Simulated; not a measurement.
# Si2Fe, PBE with spin-orbit coupling: a self-consistent calculation at fixed positions

Program: an electronic-structure code (development build), plane waves with its own PAW datasets. The cell is a known structure type with other elements put in, then strained and with its atoms displaced. It was generated, and needn't be a real material.

## Input

Lengths are in Å, energies in eV and positions fractional. Keys for the starting density, mixing and convergence are left out.

```yaml
crystal:
  lattice:
    - [3.750329, -0.016342, -0.021171]
    - [-1.889317, 3.230348, 0.035492]
    - [-0.021101, 0.028666, 3.673918]
  atoms:
    - { symbol: Si, position: [0.290543, 0.714281, 0.463699] }
    - { symbol: Si, position: [0.607585, 0.272777, 0.566093] }
    - { symbol: Fe, position: [0.931437, 0.927677, 0.989026], spin: 4, spin_axis: [-0.00574, 0.0078, 0.99995] }
kpoints:
  mp_grid: { grid: [6, 6, 5], shift: [0.0, 0.5, 0.5] }
magnetization:
  noncollinear: true
  spin_orbit: true
scf:
  occupations: { method: fermi_dirac }
hamiltonian:
  pseudopotentials: { kind: paw_fr }
  xc: pbe
basis:
  ecutwfc: 420
```

## Result

- Free energy: -5748.5613 eV per cell, -1916.1871 eV per atom (its zero depends on the PAW datasets)
- Energy extrapolated to zero smearing: -5748.5092 eV per cell
- Valence electrons: 24
- k-points at the start of the run: 180
- Spin: spinor wavefunctions
- Total spin moment of the cell: about (0.0, 0.0, 2.4) μB

Electrons near each atom are the smooth valence density's integral over a sphere (radii in Å: Si 1.40, Fe 1.40). The spheres may overlap, only waves up to 11 Å⁻¹ are summed, and the values aren't ionic charges. The spin moments are the program's own, under a smooth weight round each atom that overlaps its neighbours', so an atom can show some of a neighbour's spin and they needn't add up to the total.

| Atom | Electrons | Spin moment (x, y, z), μB |
|---|---|---|
| Si 1 | 4.05 | 0.00, 0.00, -0.02 |
| Si 2 | 4.04 | 0.00, 0.00, -0.02 |
| Fe 3 | 15.38 | -0.01, 0.02, 2.37 |

Long-wave Fourier components of the smooth valence density, as its integral over the cell times exp(-iG·r), in electrons:

| h k l | d, Å | Re | Im |
|---|---|---|---|
| 0 0 1 | 3.673 | 9.30 | 1.19 |
| 1 -1 0 | 3.253 | 9.97 | -0.88 |
| 1 0 0 | 3.229 | 9.38 | 4.49 |
| 0 1 0 | 3.222 | 10.3 | 5.23 |
| 1 -1 -1 | 2.457 | 10.5 | -0.76 |
| 0 1 1 | 2.441 | 8.96 | 4.99 |
| 1 0 -1 | 2.428 | 9.98 | 3.80 |
| 1 0 1 | 2.423 | 8.97 | 4.83 |
| 1 -1 1 | 2.414 | 10.7 | 0.62 |
| 0 1 -1 | 2.404 | 8.91 | 3.69 |
| 2 -1 0 | 1.875 | 7.12 | 3.04 |
| 1 -2 0 | 1.871 | 6.71 | -3.69 |
| 1 1 0 | 1.857 | 4.59 | 5.92 |
| 0 0 2 | 1.837 | 7.64 | 1.06 |

This state isn't known to be the ground state.
